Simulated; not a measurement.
# CaTiO3, PBE +U with spin-orbit coupling: a self-consistent calculation at fixed positions

Program: an electronic-structure code (development build), plane waves with its own PAW datasets. The cell matches entry 1011210 of the Crystallography Open Database, at 0.997 times its volume per atom.

## Input

Lengths are in Å, energies in eV and positions fractional. Keys for the starting density, mixing and convergence are left out.

```yaml
crystal:
  lattice:
    - [2.648063, 2.680027, 0.0]
    - [2.648063, -2.680027, 0.0]
    - [0.0, 0.0, -3.772815]
  atoms:
    - { symbol: Ca, position: [0.5, 0.5, 0.0] }
    - { symbol: Ti, position: [0.0, 0.0, 0.5], spin: 1, spin_axis: [0.0, 0.0, -1.0] }
    - { symbol: O, position: [0.0, 0.0, 0.0] }
    - { symbol: O, position: [0.5, 0.0, 0.5] }
    - { symbol: O, position: [0.0, 0.5, 0.5] }
kpoints:
  mp_grid: { grid: [5, 5, 5], shift: [0.0, 0.0, 0.0] }
magnetization:
  noncollinear: true
  spin_orbit: true
scf:
  occupations: { method: fermi_dirac }
hamiltonian:
  pseudopotentials: { kind: paw_fr }
  xc: pbe
  hubbard:
    projectors: all-electron-ortho-atomic
    sites: [{ species: Ti, l: d, u_eff: 1.44 }]
basis:
  ecutwfc: 420
```

## Result

- Free energy: -6025.3587 eV per cell, -1205.0717 eV per atom (its zero depends on the PAW datasets)
- Energy extrapolated to zero smearing: -6025.3587 eV per cell
- Valence electrons: 40
- k-points at the start of the run: 27
- Spin: spinor wavefunctions, with every site's spin moment under 0.01 μB

Electrons near each atom are the smooth valence density's integral over a sphere (radii in Å: Ca 1.40, Ti 1.40, O 0.95). The spheres may overlap, only waves up to 11 Å⁻¹ are summed, and the values aren't ionic charges.

| Atom | Electrons |
|---|---|
| Ca 1 | 8.42 |
| Ti 2 | 12.77 |
| O 3 | 5.81 |
| O 4 | 5.81 |
| O 5 | 5.81 |

Eigenvalues of the Hubbard occupation matrices (spin and orbital together):

- Ti 2 3d: 0.19 0.19 0.19 0.19 0.19 0.19 0.31 0.31 0.31 0.31

Long-wave Fourier components of the smooth valence density, as the integral over the cell of the density times exp(-iG·r), in electrons:

| h k l | d, Å | Re | Im |
|---|---|---|---|
| 0 0 1 | 3.773 | -6.83 | 0.00 |
| 0 1 0 | 3.767 | 6.83 | 0.00 |
| 1 0 0 | 3.767 | 6.83 | 0.00 |
| 1 -1 0 | 2.680 | 7.40 | 0.00 |
| 0 1 1 | 2.666 | -7.36 | 0.00 |
| 0 1 -1 | 2.666 | -7.36 | 0.00 |
| 1 0 1 | 2.666 | -7.36 | 0.00 |
| 1 0 -1 | 2.666 | -7.36 | 0.00 |
| 1 1 0 | 2.648 | 7.32 | 0.00 |
| 1 -1 1 | 2.185 | 9.04 | 0.00 |
| 1 -1 -1 | 2.185 | 9.04 | 0.00 |
| 1 1 1 | 2.167 | 8.94 | 0.00 |
| 1 1 -1 | 2.167 | 8.94 | 0.00 |
| 0 0 2 | 1.886 | 16.1 | 0.00 |

This state isn't known to be the ground state.
